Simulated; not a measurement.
# PdTl2, r2SCAN: a self-consistent calculation at fixed positions

Program: an electronic-structure code (development build), plane waves with its own PAW datasets. The cell is a known structure type with other elements put in, at an estimated volume. It was generated, and needn't be a real material.

## Input

Lengths are in Å, energies in eV and positions fractional. Keys for the starting density, mixing and convergence are left out.

```yaml
crystal:
  lattice:
    - [0.0, 3.29433741, 3.29433741]
    - [3.29433741, 0.0, 3.29433741]
    - [3.29433741, 3.29433741, 0.0]
  atoms:
    - { symbol: Pd, position: [0.0, 0.0, 0.0] }
    - { symbol: Tl, position: [0.25, 0.25, 0.25] }
    - { symbol: Tl, position: [0.75, 0.75, 0.75] }
kpoints:
  mp_grid: { grid: [5, 5, 5], shift: [0.0, 0.0, 0.0] }
magnetization:
  spin_polarized: false
scf:
  occupations: { method: gaussian, width: 0.0477 }
  lower_state_search: "off"
hamiltonian:
  pseudopotentials: { kind: paw }
  xc: r2scan
basis:
  ecutwfc: 500
```

## Result

- Free energy: -29903.3028 eV per cell, -9967.7676 eV per atom (its zero depends on the PAW datasets)
- Energy extrapolated to zero smearing: -29903.3023 eV per cell
- Valence electrons: 44
- k-points at the start of the run: 10
- Spin: not polarised

Electrons near each atom are the smooth valence density's integral over a sphere (radii in Å: Pd 1.40, Tl 1.40). The spheres may overlap, only waves up to 11 Å⁻¹ are summed, and the values aren't ionic charges.

| Atom | Electrons |
|---|---|
| Pd 1 | 17.34 |
| Tl 2 | 11.34 |
| Tl 3 | 11.34 |

Long-wave Fourier components of the smooth valence density, as the integral over the cell of the density times exp(-iG·r), in electrons:

| h k l | d, Å | Re | Im |
|---|---|---|---|
| 0 1 0 | 3.804 | 13.7 | 0.00 |
| 1 0 0 | 3.804 | 13.7 | 0.00 |
| 0 0 1 | 3.804 | 13.7 | 0.00 |
| 1 1 1 | 3.804 | 13.7 | 0.00 |
| 0 1 1 | 3.294 | -2.65 | 0.00 |
| 1 0 1 | 3.294 | -2.65 | 0.00 |
| 1 1 0 | 3.294 | -2.65 | 0.00 |
| 1 -1 0 | 2.329 | 19.0 | 0.00 |
| 0 1 -1 | 2.329 | 19.0 | 0.00 |
| 1 0 -1 | 2.329 | 19.0 | 0.00 |
| 1 1 2 | 2.329 | 19.0 | 0.00 |
| 1 2 1 | 2.329 | 19.0 | 0.00 |
| 2 1 1 | 2.329 | 19.0 | 0.00 |
| 0 2 1 | 1.987 | 7.33 | 0.00 |

This state isn't known to be the ground state.
